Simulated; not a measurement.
# SeF6Rb2K, PBE: a self-consistent calculation at fixed positions

Program: an electronic-structure code (development build), plane waves with its own PAW datasets. The cell is a crystal's, with a point defect. It was generated, and needn't be a real material.

## Input

Lengths are in Å, energies in eV and positions fractional. Keys for the starting density, mixing and convergence are left out.

```yaml
crystal:
  lattice:
    - [-0.004633, 4.421074, 4.485025]
    - [4.479354, -0.037708, 4.5181]
    - [4.491543, 4.466338, -0.049897]
  atoms:
    - { symbol: Se, position: [0.992815, 0.012358, 0.996328] }
    - { symbol: F, position: [0.790781, 0.207181, 0.214612] }
    - { symbol: F, position: [0.214134, 0.77972, 0.21908] }
    - { symbol: F, position: [0.214508, 0.784218, 0.784254] }
    - { symbol: F, position: [0.784752, 0.222308, 0.787072] }
    - { symbol: F, position: [0.211665, 0.217147, 0.791196] }
    - { symbol: F, position: [0.784161, 0.788529, 0.218543] }
    - { symbol: Rb, position: [0.259255, 0.240276, 0.247628] }
    - { symbol: Rb, position: [0.745764, 0.753407, 0.745364] }
    - { symbol: K, position: [0.521408, 0.501168, 0.497141] }
kpoints:
  mp_grid: { grid: [4, 4, 4], shift: [0.5, 0.5, 0.0] }
magnetization:
  spin_polarized: false
scf:
  occupations: { method: fermi_dirac }
  lower_state_search: "off"
hamiltonian:
  pseudopotentials: { kind: paw }
  xc: pbe
basis:
  ecutwfc: 420
```

## Result

- Free energy: -18394.5738 eV per cell, -1839.4574 eV per atom (its zero depends on the PAW datasets)
- Energy extrapolated to zero smearing: -18394.5076 eV per cell
- Valence electrons: 85
- k-points at the start of the run: 32
- Spin: not polarised

Electrons near each atom are the smooth valence density's integral over a sphere (radii in Å: Se 1.40, F 0.96, Rb 1.40, K 1.40). The spheres may overlap, only waves up to 11 Å⁻¹ are summed, and the values aren't ionic charges.

| Atom | Electrons |
|---|---|
| Se 1 | 15.92 |
| F 2 | 6.74 |
| F 3 | 6.70 |
| F 4 | 6.70 |
| F 5 | 6.74 |
| F 6 | 6.71 |
| F 7 | 6.71 |
| Rb 8 | 7.44 |
| Rb 9 | 7.44 |
| K 10 | 7.92 |

Long-wave Fourier components of the smooth valence density, as its integral over the cell times exp(-iG·r), in electrons:

| h k l | d, Å | Re | Im |
|---|---|---|---|
| 0 0 1 | 5.228 | 14.8 | 0.03 |
| 0 1 0 | 5.209 | 15.3 | -0.85 |
| 1 0 0 | 5.158 | 14.7 | 1.47 |
| 1 1 1 | 5.152 | 15.6 | 0.62 |
| 1 1 0 | 4.526 | 21.3 | -1.24 |
| 0 1 1 | 4.488 | 21.4 | -2.40 |
| 1 0 1 | 4.462 | 21.2 | -0.20 |
| 0 1 -1 | 3.207 | 16.0 | -1.24 |
| 1 0 -1 | 3.193 | 16.2 | -0.91 |
| 1 2 1 | 3.181 | 16.1 | -1.40 |
| 1 1 2 | 3.167 | 16.1 | -0.48 |
| 1 -1 0 | 3.162 | 15.9 | 0.99 |
| 2 1 1 | 3.148 | 15.9 | -0.49 |
| 1 1 -1 | 2.741 | 2.94 | 0.04 |

This state isn't known to be the ground state.
